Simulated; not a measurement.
# S4GeHgCu2, r2SCAN +U with spin-orbit coupling: a self-consistent calculation at fixed positions

Program: an electronic-structure code (development build), plane waves with its own PAW datasets. The cell is strained, with displaced atoms. It was generated, and needn't be a real material.

## Input

Lengths are in Å, energies in eV and positions fractional. Keys for the starting density, mixing and convergence are left out.

```yaml
crystal:
  lattice:
    - [-0.153337, 5.432468, -0.314206]
    - [5.240683, -0.153337, 0.099041]
    - [2.448533, 2.941395, -5.392192]
  atoms:
    - { symbol: S, position: [0.401923, 0.392253, 0.728249] }
    - { symbol: S, position: [0.615245, 0.162898, 0.247305] }
    - { symbol: S, position: [0.846735, 0.853629, 0.748168] }
    - { symbol: S, position: [0.121472, 0.601128, 0.272587] }
    - { symbol: Ge, position: [0.497052, 0.518926, 7.5e-05] }
    - { symbol: Hg, position: [0.013512, 0.021432, 0.985171] }
    - { symbol: Cu, position: [0.750912, 0.243091, 0.508492], spin: 1, spin_axis: [0.3703, 0.44484, -0.81548] }
    - { symbol: Cu, position: [0.23959, 0.750746, 0.496187], spin: 1, spin_axis: [0.3703, 0.44484, -0.81548] }
kpoints:
  mp_grid: { grid: [4, 4, 4], shift: [0.0, 0.5, 0.0] }
magnetization:
  noncollinear: true
  spin_orbit: true
scf:
  occupations: { method: gaussian, width: 0.0247 }
hamiltonian:
  pseudopotentials: { kind: paw_fr }
  xc: r2scan
  hubbard:
    projectors: all-electron-ortho-atomic
    sites: [{ species: Cu, l: d, u: 5.74, j: 0.45 }]
basis:
  ecutwfc: 500
```

## Result

- Free energy: -34984.9115 eV per cell, -4373.1139 eV per atom (its zero depends on the PAW datasets)
- Energy extrapolated to zero smearing: -34984.9115 eV per cell
- Valence electrons: 96
- k-points at the start of the run: 64
- Spin: spinor wavefunctions, with every site's spin moment under 0.01 μB

Electrons near each atom are the smooth valence density's integral over a sphere (radii in Å: S 1.32, Ge 1.40, Hg 1.40, Cu 1.40). The spheres may overlap, only waves up to 11 Å⁻¹ are summed, and the values aren't ionic charges.

| Atom | Electrons |
|---|---|
| S 1 | 5.65 |
| S 2 | 5.49 |
| S 3 | 5.74 |
| S 4 | 5.63 |
| Ge 5 | 13.47 |
| Hg 6 | 18.86 |
| Cu 7 | 19.05 |
| Cu 8 | 18.83 |

Eigenvalues of the Hubbard occupation matrices (spin and orbital together):

- Cu 7 3d: 0.98 0.98 0.98 0.98 0.98 0.98 0.99 0.99 0.99 0.99
- Cu 8 3d: 0.98 0.98 0.99 0.99 0.99 0.99 0.99 0.99 0.99 0.99

Long-wave Fourier components of the smooth valence density, as the integral over the cell of the density times exp(-iG·r), in electrons:

| h k l | d, Å | Re | Im |
|---|---|---|---|
| 0 0 1 | 5.256 | -6.97 | 2.04 |
| 1 0 1 | 5.040 | 0.96 | -0.21 |
| 0 1 0 | 4.745 | 3.37 | -1.19 |
| 0 1 1 | 4.625 | 4.17 | 1.08 |
| 1 0 0 | 4.596 | 4.50 | -0.64 |
| 1 -1 0 | 3.864 | -6.54 | 1.19 |
| 1 1 1 | 3.659 | -6.72 | -5.03 |
| 1 -1 1 | 3.281 | 52.8 | 15.0 |
| 1 0 2 | 3.104 | 7.37 | 1.59 |
| 1 1 2 | 3.083 | 52.1 | -11.6 |
| 1 -1 -1 | 2.969 | 51.2 | -8.65 |
| 0 1 -1 | 2.956 | 2.53 | -2.06 |
| 1 1 0 | 2.930 | 50.1 | 7.51 |
| 0 1 2 | 2.869 | 1.38 | 1.86 |

This state isn't known to be the ground state.
